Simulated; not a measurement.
# TlMoN3O6, a composed functional: a self-consistent calculation at fixed positions

Program: an electronic-structure code (development build), plane waves with its own PAW datasets. The cell is a known structure type with other elements put in, at an estimated volume. It was generated, and needn't be a real material.

## Input

Lengths are in Å, energies in eV and positions fractional. Keys for the starting density, mixing and convergence are left out.

```yaml
crystal:
  lattice:
    - [5.18265, 0.0, 0.0]
    - [0.0, 5.18265, 0.0]
    - [0.0, 0.0, 5.18265]
  atoms:
    - { symbol: Tl, position: [0.0, 0.0, 0.0] }
    - { symbol: Mo, position: [0.5, 0.5, 0.5] }
    - { symbol: "N", position: [0.0, 0.5, 0.5] }
    - { symbol: "N", position: [0.5, 0.0, 0.5] }
    - { symbol: "N", position: [0.5, 0.5, 0.0] }
    - { symbol: O, position: [0.0, 0.24, 0.5] }
    - { symbol: O, position: [0.0, 0.76, 0.5] }
    - { symbol: O, position: [0.5, 0.0, 0.24] }
    - { symbol: O, position: [0.5, 0.0, 0.76] }
    - { symbol: O, position: [0.24, 0.5, 0.0] }
    - { symbol: O, position: [0.76, 0.5, 0.0] }
kpoints:
  mp_grid: { grid: [4, 4, 4], shift: [0.5, 0.5, 0.5] }
magnetization:
  spin_polarized: false
scf:
  occupations: { method: fermi_dirac, width: 0.0533 }
  lower_state_search: "off"
hamiltonian:
  pseudopotentials: { kind: paw }
  xc: { exchange: { b88: 0.34, slater: 0.66 }, correlation: pbe }
basis:
  ecutwfc: 420
```

## Result

- Free energy: -20475.0080 eV per cell, -1861.3644 eV per atom (its zero depends on the PAW datasets)
- Energy extrapolated to zero smearing: -20474.9593 eV per cell
- Valence electrons: 78
- k-points at the start of the run: 4
- Spin: not polarised

Electrons near each atom are the smooth valence density's integral over a sphere (radii in Å: Tl 1.40, Mo 1.40, N 1.02, O 0.95). The spheres may overlap, only waves up to 11 Å⁻¹ are summed, and the values aren't ionic charges.

| Atom | Electrons |
|---|---|
| Tl 1 | 11.12 |
| Mo 2 | 12.12 |
| N 3 | 5.38 |
| N 4 | 5.38 |
| N 5 | 5.38 |
| O 6 | 5.63 |
| O 7 | 5.63 |
| O 8 | 5.63 |
| O 9 | 5.63 |
| O 10 | 5.63 |
| O 11 | 5.63 |

Long-wave Fourier components of the smooth valence density, as its integral over the cell times exp(-iG·r), in electrons:

| h k l | d, Å | Re | Im |
|---|---|---|---|
| 0 0 1 | 5.183 | -4.36 | 0.00 |
| 0 1 0 | 5.183 | -4.36 | 0.00 |
| 1 0 0 | 5.183 | -4.36 | 0.00 |
| 0 1 1 | 3.665 | 4.25 | 0.00 |
| 0 1 -1 | 3.665 | 4.25 | 0.00 |
| 1 0 1 | 3.665 | 4.25 | 0.00 |
| 1 0 -1 | 3.665 | 4.25 | 0.00 |
| 1 1 0 | 3.665 | 4.25 | 0.00 |
| 1 -1 0 | 3.665 | 4.25 | 0.00 |
| 1 1 1 | 2.992 | 6.79 | 0.00 |
| 1 1 -1 | 2.992 | 6.79 | 0.00 |
| 1 -1 1 | 2.992 | 6.79 | 0.00 |
| 1 -1 -1 | 2.992 | 6.79 | 0.00 |
| 0 0 2 | 2.591 | 27.9 | 0.00 |

This state isn't known to be the ground state.
